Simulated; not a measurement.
# Cl2O2Sc2, r2SCAN: a self-consistent calculation at fixed positions

Program: an electronic-structure code (development build), plane waves with its own PAW datasets. The cell is a known structure type with other elements put in, at an estimated volume, with no exact symmetry. It was generated, and needn't be a real material.

## Input

Lengths are in Å, energies in eV and positions fractional. Keys for the starting density, mixing and convergence are left out.

```yaml
crystal:
  lattice:
    - [3.469173, -0.03278936, 0.03014501]
    - [-0.0365186, 3.79938502, -0.08659384]
    - [0.07386647, -0.19051913, 8.53992431]
  atoms:
    - { symbol: Cl, position: [0.225892, 0.224443, 0.173051] }
    - { symbol: Cl, position: [0.753658, 0.733825, 0.828313] }
    - { symbol: O, position: [0.756801, 0.756652, 0.460233] }
    - { symbol: O, position: [0.209159, 0.254881, 0.525085] }
    - { symbol: Sc, position: [0.751541, 0.270279, 0.402291] }
    - { symbol: Sc, position: [0.253694, 0.786948, 0.610203] }
kpoints:
  mp_grid: { grid: [5, 5, 2], shift: [0.0, 0.0, 0.5] }
magnetization:
  spin_polarized: false
scf:
  occupations: { method: fermi_dirac }
  lower_state_search: "off"
hamiltonian:
  pseudopotentials: { kind: paw }
  xc: r2scan
basis:
  ecutwfc: 500
```

## Result

- Free energy: -7599.0552 eV per cell, -1266.5092 eV per atom (its zero depends on the PAW datasets)
- Energy extrapolated to zero smearing: -7599.0552 eV per cell
- Valence electrons: 48
- k-points at the start of the run: 25
- Spin: not polarised

Electrons near each atom are the smooth valence density's integral over a sphere (radii in Å: Cl 1.28, O 0.95, Sc 1.40). The spheres may overlap, only waves up to 11 Å⁻¹ are summed, and the values aren't ionic charges.

| Atom | Electrons |
|---|---|
| Cl 1 | 6.23 |
| Cl 2 | 6.23 |
| O 3 | 5.86 |
| O 4 | 5.88 |
| Sc 5 | 10.36 |
| Sc 6 | 9.92 |

Long-wave Fourier components of the smooth valence density, as its integral over the cell times exp(-iG·r), in electrons:

| h k l | d, Å | Re | Im |
|---|---|---|---|
| 0 0 1 | 8.533 | -21.1 | -0.02 |
| 0 0 2 | 4.266 | 8.19 | 0.60 |
| 0 1 0 | 3.796 | 1.06 | -0.12 |
| 0 1 -1 | 3.527 | 13.5 | 0.11 |
| 1 0 0 | 3.468 | 2.15 | 0.23 |
| 0 1 1 | 3.412 | -14.0 | 1.02 |
| 1 0 1 | 3.232 | 1.98 | -0.81 |
| 1 0 -1 | 3.195 | -4.05 | 0.06 |
| 0 1 -2 | 2.901 | -2.75 | 1.38 |
| 0 0 3 | 2.844 | -9.19 | -1.48 |
| 0 1 2 | 2.775 | 2.68 | -3.77 |
| 1 0 2 | 2.713 | -18.4 | 0.31 |
| 1 0 -2 | 2.670 | 19.8 | 1.08 |
| 1 -1 0 | 2.584 | 2.68 | -0.95 |

This state isn't known to be the ground state.
